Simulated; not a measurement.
# F4Nb2In2, a composed functional: a self-consistent calculation at fixed positions

Program: an electronic-structure code (development build), plane waves with its own PAW datasets. The cell is a known structure type with other elements put in, at an estimated volume. It was generated, and needn't be a real material.

## Input

Lengths are in Å, energies in eV and positions fractional. Keys for the starting density, mixing and convergence are left out.

```yaml
crystal:
  lattice:
    - [1.71836762, 2.97629858, 0.0]
    - [-1.71836762, 2.97629858, 0.0]
    - [0.0, 0.0, 12.90731375]
  atoms:
    - { symbol: F, position: [0.3333, 0.3334, 0.0841] }
    - { symbol: F, position: [0.6666, 0.6667, 0.5841] }
    - { symbol: F, position: [0.3333, 0.3334, 0.4159] }
    - { symbol: F, position: [0.6667, 0.6667, 0.9159] }
    - { symbol: Nb, position: [0.3333, 0.3334, 0.25] }
    - { symbol: Nb, position: [0.6666, 0.6667, 0.75] }
    - { symbol: In, position: [0.0, 0.0, 0.0] }
    - { symbol: In, position: [0.0, 0.0, 0.5] }
kpoints:
  mp_grid: { grid: [6, 6, 2], shift: [0.0, 0.0, 0.5] }
magnetization:
  spin_polarized: false
scf:
  occupations: { method: fermi_dirac, width: 0.0828 }
  lower_state_search: "off"
hamiltonian:
  pseudopotentials: { kind: paw }
  xc:
    exchange: { pbe: { weight: 1.0, kappa: 0.846, mu: 0.1597 } }
    correlation: pbesol
basis:
  ecutwfc: 420
```

## Result

- Free energy: -23367.4954 eV per cell, -2920.9369 eV per atom (its zero depends on the PAW datasets)
- Energy extrapolated to zero smearing: -23367.3771 eV per cell
- Valence electrons: 80
- k-points at the start of the run: 36
- Spin: not polarised

Electrons near each atom are the smooth valence density's integral over a sphere (radii in Å: F 0.96, Nb 1.40, In 1.40). The spheres may overlap, only waves up to 11 Å⁻¹ are summed, and the values aren't ionic charges.

| Atom | Electrons |
|---|---|
| F 1 | 6.76 |
| F 2 | 6.76 |
| F 3 | 6.76 |
| F 4 | 6.76 |
| Nb 5 | 11.05 |
| Nb 6 | 11.05 |
| In 7 | 11.52 |
| In 8 | 11.52 |

Long-wave Fourier components of the smooth valence density, as its integral over the cell times exp(-iG·r), in electrons:

| h k l | d, Å | Re | Im |
|---|---|---|---|
| 0 0 2 | 6.454 | 13.2 | 0.00 |
| 0 0 4 | 3.227 | 19.3 | 0.00 |
| 1 0 0 | 2.976 | -2.27 | 0.00 |
| 0 1 0 | 2.976 | -2.28 | 0.01 |
| 1 1 0 | 2.976 | -2.27 | 0.00 |
| 1 0 1 | 2.900 | -20.3 | 0.00 |
| 1 0 -1 | 2.900 | 20.3 | 0.01 |
| 0 1 1 | 2.900 | -20.3 | 0.01 |
| 0 1 -1 | 2.900 | 20.3 | -0.01 |
| 1 1 1 | 2.900 | 20.3 | 0.00 |
| 1 1 -1 | 2.900 | -20.3 | 0.00 |
| 1 0 2 | 2.703 | 14.6 | 0.00 |
| 1 0 -2 | 2.703 | 14.6 | 0.00 |
| 0 1 2 | 2.703 | 14.6 | 0.00 |

This state isn't known to be the ground state.
